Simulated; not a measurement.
# CY, PBE: a self-consistent calculation at fixed positions

Program: an electronic-structure code (development build), plane waves with its own PAW datasets. The cell is a crystal's, with a point defect. It was generated, and needn't be a real material.

## Input

Lengths are in Å, energies in eV and positions fractional. Keys for the starting density, mixing and convergence are left out.

```yaml
crystal:
  lattice:
    - [1.758473, 3.225781, 0.059657]
    - [-1.839061, 3.272308, 0.02391]
    - [0.085915, -2.086327, 6.20789]
  atoms:
    - { symbol: C, position: [0.038408, 0.964813, 0.0035] }
    - { symbol: "Y", position: [0.261785, 0.195884, 0.764661] }
kpoints:
  mp_grid: { grid: [6, 6, 3], shift: [0.5, 0.0, 0.5] }
magnetization:
  spin_polarized: false
scf:
  occupations: { method: fermi_dirac }
  lower_state_search: "off"
hamiltonian:
  pseudopotentials: { kind: paw }
  xc: pbe
basis:
  ecutwfc: 420
```

## Result

- Free energy: -4095.5139 eV per cell, -2047.7570 eV per atom (its zero depends on the PAW datasets)
- Energy extrapolated to zero smearing: -4095.4630 eV per cell
- Valence electrons: 15
- k-points at the start of the run: 54
- Spin: not polarised

Electrons near each atom are the smooth valence density's integral over a sphere (radii in Å: C 1.06, Y 1.40). The spheres may overlap, only waves up to 11 Å⁻¹ are summed, and the values aren't ionic charges.

| Atom | Electrons |
|---|---|
| C 1 | 3.22 |
| Y 2 | 8.83 |

Long-wave Fourier components of the smooth valence density, as its integral over the cell times exp(-iG·r), in electrons:

| h k l | d, Å | Re | Im |
|---|---|---|---|
| 0 0 1 | 6.233 | 4.62 | 8.65 |
| 1 1 -1 | 3.186 | 0.53 | 5.08 |
| 0 1 0 | 3.133 | 4.18 | -4.54 |
| 0 0 2 | 3.117 | -3.30 | 0.98 |
| 1 1 0 | 3.093 | -2.86 | -1.37 |
| 1 0 0 | 3.085 | 1.95 | -5.87 |
| 0 1 -1 | 3.016 | -2.48 | -1.71 |
| 1 0 -1 | 2.927 | -2.90 | -0.66 |
| 1 1 -2 | 2.635 | 5.87 | 1.83 |
| 1 0 1 | 2.627 | 6.26 | -1.11 |
| 0 1 1 | 2.624 | 6.15 | 1.59 |
| 1 1 1 | 2.484 | 2.36 | -4.17 |
| 0 1 -2 | 2.429 | -0.45 | 3.85 |
| 1 0 -2 | 2.358 | 1.09 | 3.47 |

This state isn't known to be the ground state.
